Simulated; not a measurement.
# Sb2Te3, r2SCAN with spin-orbit coupling: a self-consistent calculation at fixed positions

Program: an electronic-structure code (development build), plane waves with its own PAW datasets. The cell is strained, with displaced atoms. It was generated, and needn't be a real material.

## Input

Lengths are in Å, energies in eV and positions fractional. Keys for the starting density, mixing and convergence are left out.

```yaml
crystal:
  lattice:
    - [4.195412, -0.020899, 0.002727]
    - [-2.115805, 3.647727, 0.001931]
    - [-2.09733, 1.231814, 9.929714]
  atoms:
    - { symbol: Sb, position: [0.575262, 0.339451, 0.825163] }
    - { symbol: Sb, position: [0.344356, 0.590007, 0.192946] }
    - { symbol: Te, position: [0.759512, 0.148155, 0.351876] }
    - { symbol: Te, position: [0.269838, 0.790436, 0.64931] }
    - { symbol: Te, position: [0.075548, 0.083421, 0.002162] }
kpoints:
  mp_grid: { grid: [5, 5, 2], shift: [0.5, 0.0, 0.5] }
magnetization:
  noncollinear: true
  spin_orbit: true
scf:
  occupations: { method: fermi_dirac, width: 0.0244 }
hamiltonian:
  pseudopotentials: { kind: paw_fr }
  xc: r2scan
basis:
  ecutwfc: 500
```

## Result

- Free energy: -33926.3430 eV per cell, -6785.2686 eV per atom (its zero depends on the PAW datasets)
- Energy extrapolated to zero smearing: -33926.3430 eV per cell
- Valence electrons: 78
- k-points at the start of the run: 25
- Spin: spinor wavefunctions, with every site's spin moment under 0.01 μB

Electrons near each atom are the smooth valence density's integral over a sphere (radii in Å: Sb 1.40, Te 1.40). The spheres may overlap, only waves up to 11 Å⁻¹ are summed, and the values aren't ionic charges.

| Atom | Electrons |
|---|---|
| Sb 1 | 13.07 |
| Sb 2 | 13.09 |
| Te 3 | 14.14 |
| Te 4 | 14.08 |
| Te 5 | 14.25 |

Long-wave Fourier components of the smooth valence density, as the integral over the cell of the density times exp(-iG·r), in electrons:

| h k l | d, Å | Re | Im |
|---|---|---|---|
| 0 0 1 | 9.930 | 8.48 | -0.76 |
| 0 0 2 | 4.965 | -10.6 | 1.49 |
| 1 -1 -1 | 3.623 | -2.51 | -2.16 |
| 0 1 0 | 3.610 | 4.61 | -6.71 |
| 1 0 0 | 3.593 | -5.66 | -8.51 |
| 1 -1 0 | 3.545 | -6.92 | 6.03 |
| 0 1 1 | 3.535 | -4.38 | -8.19 |
| 1 0 -1 | 3.515 | -1.32 | -1.50 |
| 0 0 3 | 3.310 | 11.6 | 2.43 |
| 1 -1 -2 | 3.277 | 8.23 | -4.97 |
| 0 1 -1 | 3.266 | 1.15 | -7.85 |
| 1 0 1 | 3.257 | 8.53 | -9.61 |
| 1 -1 1 | 3.113 | 42.8 | -4.92 |
| 0 1 2 | 3.107 | 40.3 | -0.54 |

This state isn't known to be the ground state.
